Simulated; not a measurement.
# Ir3B2Sm, r2SCAN: a self-consistent calculation at fixed positions

Program: an electronic-structure code (development build), plane waves with its own PAW datasets. The cell is a known structure type with other elements put in, at an estimated volume. It was generated, and needn't be a real material.

## Input

Lengths are in Å, energies in eV and positions fractional. Keys for the starting density, mixing and convergence are left out.

```yaml
crystal:
  lattice:
    - [5.509564, 0.0, 0.0]
    - [-2.754782, 4.771424, 0.0]
    - [0.0, 0.0, 3.059761]
  atoms:
    - { symbol: Ir, position: [0.5, 0.0, 0.5] }
    - { symbol: Ir, position: [0.5, 0.5, 0.5] }
    - { symbol: Ir, position: [0.0, 0.5, 0.5] }
    - { symbol: B, position: [0.3333, 0.6667, 0.0] }
    - { symbol: B, position: [0.6666, 0.3333, 0.0] }
    - { symbol: Sm, position: [0.0, 0.0, 0.0] }
kpoints:
  mp_grid: { grid: [4, 4, 6], shift: [0.0, 0.0, 0.0] }
magnetization:
  spin_polarized: false
scf:
  occupations: { method: fermi_dirac, width: 0.0405 }
  lower_state_search: standard
hamiltonian:
  pseudopotentials: { kind: paw }
  xc: r2scan
basis:
  ecutwfc: 500
```

## Result

- Free energy: -44416.5280 eV per cell, -7402.7547 eV per atom (its zero depends on the PAW datasets)
- Energy extrapolated to zero smearing: -44416.5006 eV per cell
- Valence electrons: 73
- k-points at the start of the run: 52 (the crystal's symmetry wasn't imposed)
- Spin: not polarised

Electrons near each atom are the smooth valence density's integral over a sphere (radii in Å: Ir 1.40, B 1.15, Sm 1.40). The spheres may overlap, only waves up to 11 Å⁻¹ are summed, and the values aren't ionic charges.

| Atom | Electrons |
|---|---|
| Ir 1 | 16.37 |
| Ir 2 | 16.37 |
| Ir 3 | 16.37 |
| B 4 | 3.20 |
| B 5 | 3.20 |
| Sm 6 | 13.81 |

Long-wave Fourier components of the smooth valence density, as its integral over the cell times exp(-iG·r), in electrons:

| h k l | d, Å | Re | Im |
|---|---|---|---|
| 0 1 0 | 4.771 | -3.64 | 0.00 |
| 1 0 0 | 4.771 | -3.64 | 0.00 |
| 1 -1 0 | 4.771 | -3.64 | 0.00 |
| 0 0 1 | 3.060 | -18.9 | 0.00 |
| 1 1 0 | 2.755 | 0.92 | 0.00 |
| 1 -2 0 | 2.755 | 0.92 | 0.00 |
| 2 -1 0 | 2.755 | 0.91 | 0.00 |
| 0 1 1 | 2.576 | 14.7 | 0.00 |
| 0 1 -1 | 2.576 | 14.7 | 0.00 |
| 1 0 1 | 2.576 | 14.7 | 0.00 |
| 1 0 -1 | 2.576 | 14.7 | 0.00 |
| 1 -1 1 | 2.576 | 14.7 | 0.00 |
| 1 -1 -1 | 2.576 | 14.7 | 0.00 |
| 0 2 0 | 2.386 | 28.4 | 0.00 |

This state isn't known to be the ground state.
